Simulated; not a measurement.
# K2F6RhNa, r2SCAN +U: a self-consistent calculation at fixed positions

Program: an electronic-structure code (development build), plane waves with its own PAW datasets. The cell is strained, with displaced atoms. It was generated, and needn't be a real material.

## Input

Lengths are in Å, energies in eV and positions fractional. Keys for the starting density, mixing and convergence are left out.

```yaml
crystal:
  lattice:
    - [0.024478, 4.183259, 4.21914]
    - [4.177044, 0.025496, 4.218122]
    - [4.198767, 4.203964, 0.003773]
  atoms:
    - { symbol: K, position: [0.25948, 0.220019, 0.268817] }
    - { symbol: K, position: [0.718389, 0.758661, 0.759755] }
    - { symbol: F, position: [0.813628, 0.252993, 0.209418] }
    - { symbol: F, position: [0.206676, 0.753788, 0.276327] }
    - { symbol: F, position: [0.25621, 0.742999, 0.809741] }
    - { symbol: F, position: [0.721591, 0.280023, 0.757816] }
    - { symbol: F, position: [0.245642, 0.282737, 0.711646] }
    - { symbol: F, position: [0.789452, 0.732096, 0.236798] }
    - { symbol: Rh, position: [0.016066, 0.004008, 0.013552] }
    - { symbol: Na, position: [0.481402, 0.500919, 0.523766] }
kpoints:
  mp_grid: { grid: [4, 4, 4], shift: [0.5, 0.5, 0.0] }
magnetization:
  spin_polarized: true
scf:
  occupations: { method: fermi_dirac }
hamiltonian:
  pseudopotentials: { kind: paw }
  xc: r2scan
  hubbard:
    projectors: all-electron-ortho-atomic
    sites: [{ species: Rh, l: d, u_eff: 1.91 }]
    double_counting: amf
basis:
  ecutwfc: 500
```

## Result

- Free energy: -15855.9423 eV per cell, -1585.5942 eV per atom (its zero depends on the PAW datasets)
- Energy extrapolated to zero smearing: -15855.9423 eV per cell
- Valence electrons: 86
- k-points at the start of the run: 32
- Spin: collinear, with every site's spin moment under 0.01 μB

Electrons near each atom are the smooth valence density's integral over a sphere (radii in Å: K 1.40, F 0.96, Rh 1.40, Na 1.40). The spheres may overlap, only waves up to 11 Å⁻¹ are summed, and the values aren't ionic charges.

| Atom | Electrons |
|---|---|
| K 1 | 7.81 |
| K 2 | 7.81 |
| F 3 | 6.79 |
| F 4 | 6.76 |
| F 5 | 6.76 |
| F 6 | 6.71 |
| F 7 | 6.72 |
| F 8 | 6.69 |
| Rh 9 | 16.44 |
| Na 10 | 8.90 |

Eigenvalues of the Hubbard occupation matrices (spin up; spin down):

- Rh 9 4d: 0.29 0.32 0.99 0.99 0.99; 0.29 0.32 0.99 0.99 0.99

Long-wave Fourier components of the smooth valence density, as its integral over the cell times exp(-iG·r), in electrons:

| h k l | d, Å | Re | Im |
|---|---|---|---|
| 1 1 1 | 4.860 | 9.12 | -2.80 |
| 0 0 1 | 4.854 | 7.85 | -0.20 |
| 1 0 0 | 4.822 | 8.77 | -2.91 |
| 0 1 0 | 4.821 | 4.00 | -0.05 |
| 1 1 0 | 4.217 | 19.5 | -1.62 |
| 1 0 1 | 4.181 | 19.2 | -6.67 |
| 0 1 1 | 4.176 | 20.1 | -2.92 |
| 1 1 2 | 2.971 | 16.7 | 1.39 |
| 2 1 1 | 2.970 | 14.6 | -8.10 |
| 1 2 1 | 2.968 | 15.9 | 0.59 |
| 0 1 -1 | 2.967 | 15.7 | 6.11 |
| 1 0 -1 | 2.966 | 16.8 | 11.2 |
| 1 -1 0 | 2.938 | 16.0 | -1.69 |
| 2 2 1 | 2.542 | 2.64 | -2.72 |

This state isn't known to be the ground state.
